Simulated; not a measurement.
# Be2, r2SCANh: a self-consistent calculation at fixed positions

Program: an electronic-structure code (development build), plane waves with its own PAW datasets. The system is an isolated atom, molecule or cluster in a periodic box.

## Input

Lengths are in Å, energies in eV and positions fractional. Keys for the starting density, mixing and convergence are left out.

```yaml
crystal:
  lattice:
    - [12.020328, 0.0, 0.0]
    - [0.0, 12.072487, 0.0]
    - [0.0, 0.0, 11.006382]
  atoms:
    - { symbol: Be, position: [0.532363268, 0.557177947, 0.48240037], spin: 2.0 }
    - { symbol: Be, position: [0.467636732, 0.442822053, 0.51759963], spin: 0.0 }
kpoints:
  mp_grid: { grid: [1, 1, 1], shift: [0, 0, 0] }
magnetization:
  spin_polarized: true
scf:
  occupations: { method: fermi_dirac }
hamiltonian:
  pseudopotentials: { kind: paw }
  xc: r2scanh
basis:
  ecutwfc: 500
```

## Result

- Free energy: -178.2423 eV per cell, -89.1211 eV per atom (its zero depends on the PAW datasets)
- Valence electrons: 4
- k-points at the start of the run: 1
- Spin: collinear
- Total spin moment of the cell: about 2.0 μB

Electrons near each atom are the smooth valence density's integral over a sphere (radii in Å: Be 1.31). The spheres may overlap, only waves up to 11 Å⁻¹ are summed, and the values aren't ionic charges. The spin moments are the program's own, from other spheres that don't overlap.

| Atom | Electrons | Spin moment, μB |
|---|---|---|
| Be 1 | 1.54 | 0.10 |
| Be 2 | 1.54 | 0.10 |

Long-wave Fourier components of the smooth valence density, as its integral over the cell times exp(-iG·r), in electrons:

| h k l | d, Å | Re | Im |
|---|---|---|---|
| 0 1 0 | 12.072 | -3.43 | 0.00 |
| 1 0 0 | 12.020 | -3.58 | 0.00 |
| 0 0 1 | 11.006 | -3.56 | 0.00 |
| 1 1 0 | 8.518 | 2.91 | 0.00 |
| 1 -1 0 | 8.518 | 3.25 | 0.00 |
| 0 1 1 | 8.133 | 3.11 | 0.00 |
| 0 1 -1 | 8.133 | 3.01 | 0.00 |
| 1 0 1 | 8.117 | 3.36 | 0.00 |
| 1 0 -1 | 8.117 | 3.03 | 0.00 |
| 1 1 1 | 6.736 | -2.79 | 0.00 |
| 1 1 -1 | 6.736 | -2.43 | 0.00 |
| 1 -1 1 | 6.736 | -3.01 | 0.00 |
| 1 -1 -1 | 6.736 | -2.80 | 0.00 |
| 0 2 0 | 6.036 | 2.19 | 0.00 |

This state isn't known to be the ground state.
